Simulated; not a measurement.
# S7SeY4K2Cu2, PBEsol: a self-consistent calculation at fixed positions

Program: an electronic-structure code (development build), plane waves with its own PAW datasets. The cell is a crystal's, with a point defect. It was generated, and needn't be a real material.

## Input

Lengths are in Å, energies in eV and positions fractional. Keys for the starting density, mixing and convergence are left out.

```yaml
crystal:
  lattice:
    - [3.913582, -0.023697, -0.035892]
    - [1.996846, -6.590952, -0.012009]
    - [0.124274, 0.012162, -13.708779]
  atoms:
    - { symbol: S, position: [0.225888, 0.468898, 0.364967] }
    - { symbol: S, position: [0.72033, 0.522911, 0.883713] }
    - { symbol: S, position: [0.731621, 0.554259, 0.610044] }
    - { symbol: Se, position: [0.273862, 0.492386, 0.100302] }
    - { symbol: "Y", position: [0.3896, 0.262415, 0.936685] }
    - { symbol: "Y", position: [0.631271, 0.724368, 0.454008] }
    - { symbol: "Y", position: [0.591817, 0.740781, 0.061974] }
    - { symbol: "Y", position: [0.373535, 0.25969, 0.571619] }
    - { symbol: S, position: [0.010045, 0.022911, 0.007059] }
    - { symbol: S, position: [0.063665, 0.005919, 0.515757] }
    - { symbol: K, position: [0.112384, 0.794993, 0.737778] }
    - { symbol: K, position: [0.909684, 0.233461, 0.255056] }
    - { symbol: S, position: [0.440858, 0.082408, 0.759011] }
    - { symbol: S, position: [0.561129, 0.864904, 0.225037] }
    - { symbol: Cu, position: [0.813441, 0.339656, 0.755693] }
    - { symbol: Cu, position: [0.183476, 0.662721, 0.241519] }
kpoints:
  mp_grid: { grid: [5, 3, 2], shift: [0.0, 0.5, 0.0] }
magnetization:
  spin_polarized: false
scf:
  occupations: { method: fermi_dirac }
  lower_state_search: "off"
hamiltonian:
  pseudopotentials: { kind: paw }
  xc: pbesol
basis:
  ecutwfc: 420
```

## Result

- Free energy: -43031.9827 eV per cell, -2689.4989 eV per atom (its zero depends on the PAW datasets)
- Energy extrapolated to zero smearing: -43031.9623 eV per cell
- Valence electrons: 158
- k-points at the start of the run: 16
- Spin: not polarised

Electrons near each atom are the smooth valence density's integral over a sphere (radii in Å: S 1.32, Se 1.40, Y 1.40, K 1.40, Cu 1.40). The spheres may overlap, only waves up to 11 Å⁻¹ are summed, and the values aren't ionic charges.

| Atom | Electrons |
|---|---|
| S 1 | 5.46 |
| S 2 | 5.53 |
| S 3 | 5.48 |
| Se 4 | 15.45 |
| Y 5 | 8.97 |
| Y 6 | 8.91 |
| Y 7 | 9.20 |
| Y 8 | 8.85 |
| S 9 | 5.40 |
| S 10 | 5.43 |
| K 11 | 7.95 |
| K 12 | 7.89 |
| S 13 | 5.36 |
| S 14 | 5.48 |
| Cu 15 | 18.67 |
| Cu 16 | 19.02 |

Long-wave Fourier components of the smooth valence density, as its integral over the cell times exp(-iG·r), in electrons:

| h k l | d, Å | Re | Im |
|---|---|---|---|
| 0 0 1 | 13.707 | 10.7 | -4.03 |
| 0 0 2 | 6.854 | -19.4 | -14.7 |
| 0 1 0 | 6.579 | -30.6 | 0.97 |
| 0 1 -1 | 5.936 | -39.5 | -9.55 |
| 0 1 1 | 5.926 | 23.5 | 7.26 |
| 0 1 -2 | 4.751 | 3.13 | -5.77 |
| 0 1 2 | 4.741 | 17.2 | 6.51 |
| 0 0 3 | 4.569 | -6.68 | -5.95 |
| 1 1 0 | 3.763 | 10.9 | 3.02 |
| 0 1 -3 | 3.756 | 1.53 | -11.1 |
| 0 1 3 | 3.749 | 4.53 | 3.03 |
| 1 0 0 | 3.738 | 0.65 | -11.4 |
| 1 1 1 | 3.645 | 26.2 | 8.55 |
| 1 0 1 | 3.623 | -30.8 | -8.45 |

This state isn't known to be the ground state.
